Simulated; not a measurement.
# Hg2Be4O8, a composed functional: a self-consistent calculation at fixed positions

Program: an electronic-structure code (development build), plane waves with its own PAW datasets. The cell is a known structure type with other elements put in, at an estimated volume. It was generated, and needn't be a real material.

## Input

Lengths are in Å, energies in eV and positions fractional. Keys for the starting density, mixing and convergence are left out.

```yaml
crystal:
  lattice:
    - [0.0, 4.225192, 4.225192]
    - [4.225192, 0.0, 4.225192]
    - [4.225192, 4.225192, 0.0]
  atoms:
    - { symbol: Hg, position: [0.375, 0.375, 0.375] }
    - { symbol: Hg, position: [0.625, 0.625, 0.625] }
    - { symbol: Be, position: [0.0, 0.0, 0.0] }
    - { symbol: Be, position: [0.5, 0.0, 0.0] }
    - { symbol: Be, position: [0.0, 0.0, 0.5] }
    - { symbol: Be, position: [0.0, 0.5, 0.0] }
    - { symbol: O, position: [0.22968, 0.22968, 0.22968] }
    - { symbol: O, position: [0.18904, 0.77032, 0.77032] }
    - { symbol: O, position: [0.22968, 0.22968, 0.81096] }
    - { symbol: O, position: [0.77032, 0.18904, 0.77032] }
    - { symbol: O, position: [0.81096, 0.22968, 0.22968] }
    - { symbol: O, position: [0.77032, 0.77032, 0.77032] }
    - { symbol: O, position: [0.22968, 0.81096, 0.22968] }
    - { symbol: O, position: [0.77032, 0.77032, 0.18904] }
kpoints:
  mp_grid: { grid: [4, 4, 4], shift: [0.0, 0.0, 0.0] }
magnetization:
  spin_polarized: false
scf:
  occupations: { method: gaussian, width: 0.0185 }
  lower_state_search: "off"
hamiltonian:
  pseudopotentials: { kind: paw }
  xc:
    exchange: { pbe: { weight: 1.0, kappa: 0.608, mu: 0.1133 } }
    correlation: { pbe: { weight: 1.0, beta: 0.0835 } }
basis:
  ecutwfc: 420
```

## Result

- Free energy: -32051.8635 eV per cell, -2289.4188 eV per atom (its zero depends on the PAW datasets)
- Energy extrapolated to zero smearing: -32051.8621 eV per cell
- Valence electrons: 96
- k-points at the start of the run: 8
- Spin: not polarised

Electrons near each atom are the smooth valence density's integral over a sphere (radii in Å: Hg 1.40, Be 1.31, O 0.95). The spheres may overlap, only waves up to 11 Å⁻¹ are summed, and the values aren't ionic charges.

| Atom | Electrons |
|---|---|
| Hg 1 | 18.67 |
| Hg 2 | 18.67 |
| Be 3 | 2.21 |
| Be 4 | 2.21 |
| Be 5 | 2.21 |
| Be 6 | 2.21 |
| O 7 | 5.53 |
| O 8 | 5.53 |
| O 9 | 5.53 |
| O 10 | 5.53 |
| O 11 | 5.53 |
| O 12 | 5.53 |
| O 13 | 5.53 |
| O 14 | 5.53 |

Long-wave Fourier components of the smooth valence density, as its integral over the cell times exp(-iG·r), in electrons:

| h k l | d, Å | Re | Im |
|---|---|---|---|
| 0 0 1 | 4.879 | -12.7 | 0.00 |
| 0 1 0 | 4.879 | -12.7 | 0.00 |
| 1 0 0 | 4.879 | -12.7 | 0.00 |
| 1 1 1 | 4.879 | 12.7 | 0.00 |
| 0 1 -1 | 2.988 | 26.8 | 0.00 |
| 1 0 -1 | 2.988 | 26.8 | 0.00 |
| 1 1 2 | 2.988 | -26.8 | 0.00 |
| 1 2 1 | 2.988 | -26.8 | 0.00 |
| 1 -1 0 | 2.988 | 26.8 | 0.00 |
| 2 1 1 | 2.988 | -26.8 | 0.00 |
| 0 1 2 | 2.548 | 13.4 | 0.00 |
| 0 2 1 | 2.548 | 13.4 | 0.00 |
| 1 0 2 | 2.548 | 13.4 | 0.00 |
| 1 1 -1 | 2.548 | -13.4 | 0.00 |

This state isn't known to be the ground state.
